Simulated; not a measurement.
# Ru4Ho4Si4, PBE +U: a self-consistent calculation at fixed positions

Program: an electronic-structure code (development build), plane waves with its own PAW datasets. The cell is a known structure type with other elements put in, at an estimated volume. It was generated, and needn't be a real material.

## Input

Lengths are in Å, energies in eV and positions fractional. Keys for the starting density, mixing and convergence are left out.

```yaml
crystal:
  lattice:
    - [8.11667107, 0.0, 0.0]
    - [0.0, 4.05833553, 0.0]
    - [0.0, 0.0, 6.66062679]
  atoms:
    - { symbol: Ru, position: [0.375, 0.25, 0.0] }
    - { symbol: Ru, position: [0.875, 0.25, 0.0] }
    - { symbol: Ru, position: [0.125, 0.75, 0.0] }
    - { symbol: Ru, position: [0.625, 0.75, 0.0] }
    - { symbol: Ho, position: [0.125, 0.25, 0.676] }
    - { symbol: Ho, position: [0.625, 0.25, 0.676] }
    - { symbol: Ho, position: [0.375, 0.75, 0.324] }
    - { symbol: Ho, position: [0.875, 0.75, 0.324] }
    - { symbol: Si, position: [0.125, 0.25, 0.173] }
    - { symbol: Si, position: [0.625, 0.25, 0.173] }
    - { symbol: Si, position: [0.375, 0.75, 0.827] }
    - { symbol: Si, position: [0.875, 0.75, 0.827] }
kpoints:
  mp_grid: { grid: [3, 5, 3], shift: [0.5, 0.0, 0.0] }
magnetization:
  spin_polarized: true
scf:
  occupations: { method: gaussian, width: 0.2675 }
hamiltonian:
  pseudopotentials: { kind: paw }
  xc: pbe
  hubbard:
    projectors: all-electron-ortho-atomic
    sites: [{ species: Ho, l: f, u_eff: 5.78 }]
basis:
  ecutwfc: 420
```

## Result

- Free energy: -71341.4444 eV per cell, -5945.1204 eV per atom (its zero depends on the PAW datasets)
- Energy extrapolated to zero smearing: -71341.3050 eV per cell
- Valence electrons: 164
- k-points at the start of the run: 23 (the crystal's symmetry wasn't imposed)
- Spin: collinear
- Total spin moment of the cell: about 17.0 μB

Electrons near each atom are the smooth valence density's integral over a sphere (radii in Å: Ru 1.40, Ho 1.40, Si 1.40). The spheres may overlap, only waves up to 11 Å⁻¹ are summed, and the values aren't ionic charges. The spin moments are the program's own, from other spheres that don't overlap.

| Atom | Electrons | Spin moment, μB |
|---|---|---|
| Ru 1 | 15.74 | -0.01 |
| Ru 2 | 15.74 | -0.01 |
| Ru 3 | 15.74 | -0.01 |
| Ru 4 | 15.74 | -0.01 |
| Ho 5 | 18.83 | 4.09 |
| Ho 6 | 18.83 | 4.09 |
| Ho 7 | 18.83 | 4.09 |
| Ho 8 | 18.83 | 4.09 |
| Si 9 | 4.12 | -0.01 |
| Si 10 | 4.12 | -0.01 |
| Si 11 | 4.12 | -0.01 |
| Si 12 | 4.12 | -0.01 |

Long-wave Fourier components of the smooth valence density, as the integral over the cell of the density times exp(-iG·r), in electrons:

| h k l | d, Å | Re | Im |
|---|---|---|---|
| 0 0 1 | 6.661 | 29.8 | 0.00 |
| 2 0 1 | 3.466 | 46.9 | 0.00 |
| 2 0 -1 | 3.466 | -46.9 | 0.00 |
| 0 1 1 | 3.466 | 46.9 | 0.00 |
| 0 1 -1 | 3.466 | -46.9 | 0.00 |
| 0 0 2 | 3.330 | 4.45 | 0.00 |
| 2 1 0 | 2.870 | -18.5 | 0.00 |
| 2 -1 0 | 2.870 | 18.5 | 0.00 |
| 2 1 1 | 2.635 | 54.4 | 0.00 |
| 2 1 -1 | 2.635 | 54.4 | 0.00 |
| 2 -1 1 | 2.635 | -54.4 | 0.00 |
| 2 -1 -1 | 2.635 | -54.4 | 0.00 |
| 2 0 2 | 2.575 | -40.1 | 0.00 |
| 2 0 -2 | 2.575 | 40.1 | 0.00 |

This state isn't known to be the ground state. An open f shell has many self-consistent states, and a run often ends in a higher one.
